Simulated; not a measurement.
# K, PBE: a self-consistent calculation at fixed positions

Program: an electronic-structure code (development build), plane waves with its own PAW datasets. The cell is a known structure type with other elements put in, at an estimated volume. It was generated, and needn't be a real material.

## Input

Lengths are in Å, energies in eV and positions fractional. Keys for the starting density, mixing and convergence are left out.

```yaml
crystal:
  lattice:
    - [-2.231061, 2.231061, 1.840554]
    - [2.231061, -2.231061, 1.840554]
    - [2.231061, 2.231061, -1.840554]
  atoms:
    - { symbol: K, position: [0.0, 0.0, 0.0] }
kpoints:
  mp_grid: { grid: [6, 6, 6], shift: [0.5, 0.5, 0.5] }
magnetization:
  spin_polarized: false
scf:
  occupations: { method: fermi_dirac }
  lower_state_search: "off"
hamiltonian:
  pseudopotentials: { kind: paw }
  xc: pbe
basis:
  ecutwfc: 420
```

## Result

- Free energy: -1537.1842 eV per cell, -1537.1842 eV per atom (its zero depends on the PAW datasets)
- Energy extrapolated to zero smearing: -1537.1729 eV per cell
- Valence electrons: 9
- k-points at the start of the run: 28
- Spin: not polarised

Electrons near each atom are the smooth valence density's integral over a sphere (radii in Å: K 1.40). The spheres may overlap, only waves up to 11 Å⁻¹ are summed, and the values aren't ionic charges.

| Atom | Electrons |
|---|---|
| K 1 | 7.89 |

Long-wave Fourier components of the smooth valence density, as its integral over the cell times exp(-iG·r), in electrons:

| h k l | d, Å | Re | Im |
|---|---|---|---|
| 0 0 1 | 3.155 | 5.20 | 0.00 |
| 1 -1 0 | 3.155 | 5.20 | 0.00 |
| 1 0 -1 | 2.840 | 4.76 | 0.00 |
| 0 1 0 | 2.840 | 4.76 | 0.00 |
| 0 1 -1 | 2.840 | 4.76 | 0.00 |
| 1 0 0 | 2.840 | 4.76 | 0.00 |
| 1 -1 1 | 2.231 | 3.57 | 0.00 |
| 1 -1 -1 | 2.231 | 3.57 | 0.00 |
| 1 1 -1 | 1.841 | 2.48 | 0.00 |
| 2 -1 0 | 1.754 | 2.22 | 0.00 |
| 2 -1 -1 | 1.754 | 2.22 | 0.00 |
| 0 1 1 | 1.754 | 2.22 | 0.00 |
| 0 1 -2 | 1.754 | 2.22 | 0.00 |
| 1 0 1 | 1.754 | 2.22 | 0.00 |

This state isn't known to be the ground state.
